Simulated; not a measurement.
# RhTi, a composed functional: a self-consistent calculation at fixed positions

Program: an electronic-structure code (development build), plane waves with its own PAW datasets. The cell is strained, with displaced atoms. It was generated, and needn't be a real material.

## Input

Lengths are in Å, energies in eV and positions fractional. Keys for the starting density, mixing and convergence are left out.

```yaml
crystal:
  lattice:
    - [3.063073, -0.03723, -0.02863]
    - [-0.03723, 2.891454, 0.030928]
    - [-0.032099, 0.034675, 3.423341]
  atoms:
    - { symbol: Rh, position: [0.045176, 0.00102, 0.962855], spin: 1.0 }
    - { symbol: Ti, position: [0.551933, 0.588414, 0.481713], spin: 1.0 }
kpoints:
  mp_grid: { grid: [6, 6, 5], shift: [0, 0, 0] }
magnetization:
  spin_polarized: true
scf:
  occupations: { method: fermi_dirac }
hamiltonian:
  pseudopotentials: { kind: paw }
  xc:
    exchange: pbe
    correlation: pbe
    exx: { coeff: 0.23, omega: 0.172 }
basis:
  ecutwfc: 420
```

## Result

- Free energy: -8905.1878 eV per cell, -4452.5939 eV per atom (its zero depends on the PAW datasets)
- Energy extrapolated to zero smearing: -8905.1683 eV per cell
- Valence electrons: 29
- k-points at the start of the run: 92
- Spin: collinear
- Total spin moment of the cell: about 0.5 μB

Electrons near each atom are the smooth valence density's integral over a sphere (radii in Å: Rh 1.40, Ti 1.40). The spheres may overlap, only waves up to 11 Å⁻¹ are summed, and the values aren't ionic charges. The spin moments are the program's own, from other spheres that don't overlap.

| Atom | Electrons | Spin moment, μB |
|---|---|---|
| Rh 1 | 16.48 | 0.02 |
| Ti 2 | 11.00 | 0.33 |

Long-wave Fourier components of the smooth valence density, as its integral over the cell times exp(-iG·r), in electrons:

| h k l | d, Å | Re | Im |
|---|---|---|---|
| 0 0 1 | 3.422 | 3.62 | 1.84 |
| 1 0 0 | 3.062 | 3.55 | -0.70 |
| 0 1 0 | 2.890 | 4.48 | 3.67 |
| 1 0 -1 | 2.303 | 12.1 | -6.39 |
| 1 0 1 | 2.261 | 13.2 | -1.55 |
| 0 1 1 | 2.231 | 12.4 | -0.55 |
| 0 1 -1 | 2.186 | 11.4 | -5.06 |
| 1 -1 0 | 2.128 | 12.0 | -0.84 |
| 1 1 0 | 2.076 | 9.89 | -5.83 |
| 1 -1 -1 | 1.830 | 0.77 | -3.26 |
| 1 -1 1 | 1.785 | 1.60 | -1.61 |
| 1 1 1 | 1.777 | 2.46 | 2.48 |
| 1 1 -1 | 1.773 | 2.46 | 0.70 |
| 0 0 2 | 1.711 | 8.14 | 3.10 |

This state isn't known to be the ground state.
